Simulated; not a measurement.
# Sr4Li4Sb4, r2SCAN: a self-consistent calculation at fixed positions

Program: an electronic-structure code (development build), plane waves with its own PAW datasets. The cell is strained, with displaced atoms. It was generated, and needn't be a real material.

## Input

Lengths are in Å, energies in eV and positions fractional. Keys for the starting density, mixing and convergence are left out.

```yaml
crystal:
  lattice:
    - [8.075086, 0.077286, -0.076868]
    - [0.046277, 4.718388, -0.031684]
    - [-0.080796, -0.05562, 8.488081]
  atoms:
    - { symbol: Sr, position: [0.001035, 0.253668, 0.285206] }
    - { symbol: Sr, position: [0.500127, 0.749473, 0.785386] }
    - { symbol: Sr, position: [0.504963, 0.251493, 0.211687] }
    - { symbol: Sr, position: [0.98743, 0.744814, 0.70846] }
    - { symbol: Li, position: [0.339315, 0.745599, 0.431096] }
    - { symbol: Li, position: [0.15409, 0.25484, 0.923123] }
    - { symbol: Li, position: [0.846518, 0.752517, 0.071906] }
    - { symbol: Li, position: [0.661331, 0.257858, 0.57276] }
    - { symbol: Sb, position: [0.275464, 0.254462, 0.594441] }
    - { symbol: Sb, position: [0.231272, 0.744025, 0.0895] }
    - { symbol: Sb, position: [0.776166, 0.244435, 0.903846] }
    - { symbol: Sb, position: [0.717724, 0.751404, 0.410553] }
kpoints:
  mp_grid: { grid: [3, 4, 2], shift: [0.5, 0.5, 0.5] }
magnetization:
  spin_polarized: false
scf:
  occupations: { method: fermi_dirac }
  lower_state_search: "off"
hamiltonian:
  pseudopotentials: { kind: paw }
  xc: r2scan
basis:
  ecutwfc: 500
```

## Result

- Free energy: -41051.0588 eV per cell, -3420.9216 eV per atom (its zero depends on the PAW datasets)
- Energy extrapolated to zero smearing: -41051.0587 eV per cell
- Valence electrons: 112
- k-points at the start of the run: 12
- Spin: not polarised

Electrons near each atom are the smooth valence density's integral over a sphere (radii in Å: Sr 1.40, Li 1.40, Sb 1.40). The spheres may overlap, only waves up to 11 Å⁻¹ are summed, and the values aren't ionic charges.

| Atom | Electrons |
|---|---|
| Sr 1 | 8.00 |
| Sr 2 | 8.02 |
| Sr 3 | 8.02 |
| Sr 4 | 8.02 |
| Li 5 | 2.66 |
| Li 6 | 2.65 |
| Li 7 | 2.64 |
| Li 8 | 2.68 |
| Sb 9 | 13.25 |
| Sb 10 | 13.25 |
| Sb 11 | 13.27 |
| Sb 12 | 13.27 |

Long-wave Fourier components of the smooth valence density, as the integral over the cell of the density times exp(-iG·r), in electrons:

| h k l | d, Å | Re | Im |
|---|---|---|---|
| 0 0 1 | 8.486 | -0.30 | 0.96 |
| 1 0 0 | 8.073 | -0.94 | 0.67 |
| 1 0 -1 | 5.905 | 5.28 | -1.07 |
| 1 0 1 | 5.795 | 4.08 | -0.03 |
| 0 1 0 | 4.717 | -0.96 | 0.01 |
| 0 0 2 | 4.243 | 0.83 | -0.56 |
| 0 1 -1 | 4.146 | -3.83 | -0.43 |
| 1 1 0 | 4.107 | -0.26 | 0.23 |
| 0 1 1 | 4.101 | 4.52 | -0.16 |
| 1 -1 0 | 4.039 | -0.04 | 2.23 |
| 2 0 0 | 4.036 | -21.0 | 0.61 |
| 1 0 -2 | 3.785 | 32.6 | -0.77 |
| 1 1 -1 | 3.728 | 29.1 | 0.95 |
| 1 0 2 | 3.727 | -32.7 | -0.77 |

This state isn't known to be the ground state.
